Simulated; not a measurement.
# Cu2Yb2Ge2, a composed functional: a self-consistent calculation at fixed positions

Program: an electronic-structure code (development build), plane waves with its own PAW datasets. The cell matches entry 1535248 of the Crystallography Open Database, at 1.001 times its volume per atom.

## Input

Lengths are in Å, energies in eV and positions fractional. Keys for the starting density, mixing and convergence are left out.

```yaml
crystal:
  lattice:
    - [2.107202, 3.649776, 0.0]
    - [-2.107202, 3.649776, 0.0]
    - [0.0, 0.0, 7.040343]
  atoms:
    - { symbol: Cu, position: [0.3333, 0.3334, 0.7119] }
    - { symbol: Cu, position: [0.6666, 0.6667, 0.2119] }
    - { symbol: Yb, position: [0.0, 0.0, 0.0] }
    - { symbol: Yb, position: [0.0, 0.0, 0.5] }
    - { symbol: Ge, position: [0.3333, 0.3334, 0.2752] }
    - { symbol: Ge, position: [0.6666, 0.6667, 0.7752] }
kpoints:
  mp_grid: { grid: [3, 3, 2], shift: [0, 0, 0] }
magnetization:
  spin_polarized: false
scf:
  occupations: { method: fermi_dirac }
hamiltonian:
  pseudopotentials: { kind: paw }
  xc:
    exchange: pbe
    correlation: pbe
    exx: [{ coeff: 0.388, omega: 0.648 }, { coeff: 0.095 }]
basis:
  ecutwfc: 420
```

## Result

The hybrid ran on the mesh above. Its free energy and density were then corrected to a 5×5×3 mesh, by adding the change that a PBE run showed between the two meshes.

- Free energy: -49426.7663 eV per cell, -8237.7944 eV per atom (its zero depends on the PAW datasets)
- Valence electrons: 114
- k-points at the start of the run: 8
- Spin: not polarised

Electrons near each atom are the smooth valence density's integral over a sphere (radii in Å: Cu 1.40, Yb 1.40, Ge 1.40). The spheres may overlap, only waves up to 11 Å⁻¹ are summed, and the values aren't ionic charges.

| Atom | Electrons |
|---|---|
| Cu 1 | 18.83 |
| Cu 2 | 18.83 |
| Yb 3 | 22.25 |
| Yb 4 | 22.25 |
| Ge 5 | 13.20 |
| Ge 6 | 13.20 |

Long-wave Fourier components of the smooth valence density, as its integral over the cell times exp(-iG·r), in electrons:

| h k l | d, Å | Re | Im |
|---|---|---|---|
| 0 1 0 | 3.650 | 10.1 | 0.01 |
| 1 0 0 | 3.650 | 10.1 | -0.01 |
| 1 1 0 | 3.650 | 10.1 | 0.00 |
| 0 0 2 | 3.520 | -11.8 | -7.79 |
| 0 1 1 | 3.240 | 8.15 | 8.98 |
| 0 1 -1 | 3.240 | -8.14 | 9.00 |
| 1 0 1 | 3.240 | 8.14 | 9.00 |
| 1 0 -1 | 3.240 | -8.15 | 8.98 |
| 1 1 1 | 3.240 | -8.15 | -8.99 |
| 1 1 -1 | 3.240 | 8.15 | -8.99 |
| 0 1 2 | 2.534 | 49.8 | 3.46 |
| 0 1 -2 | 2.534 | 49.8 | -3.47 |
| 1 0 2 | 2.534 | 49.8 | 3.47 |
| 1 0 -2 | 2.534 | 49.8 | -3.46 |

This state isn't known to be the ground state.
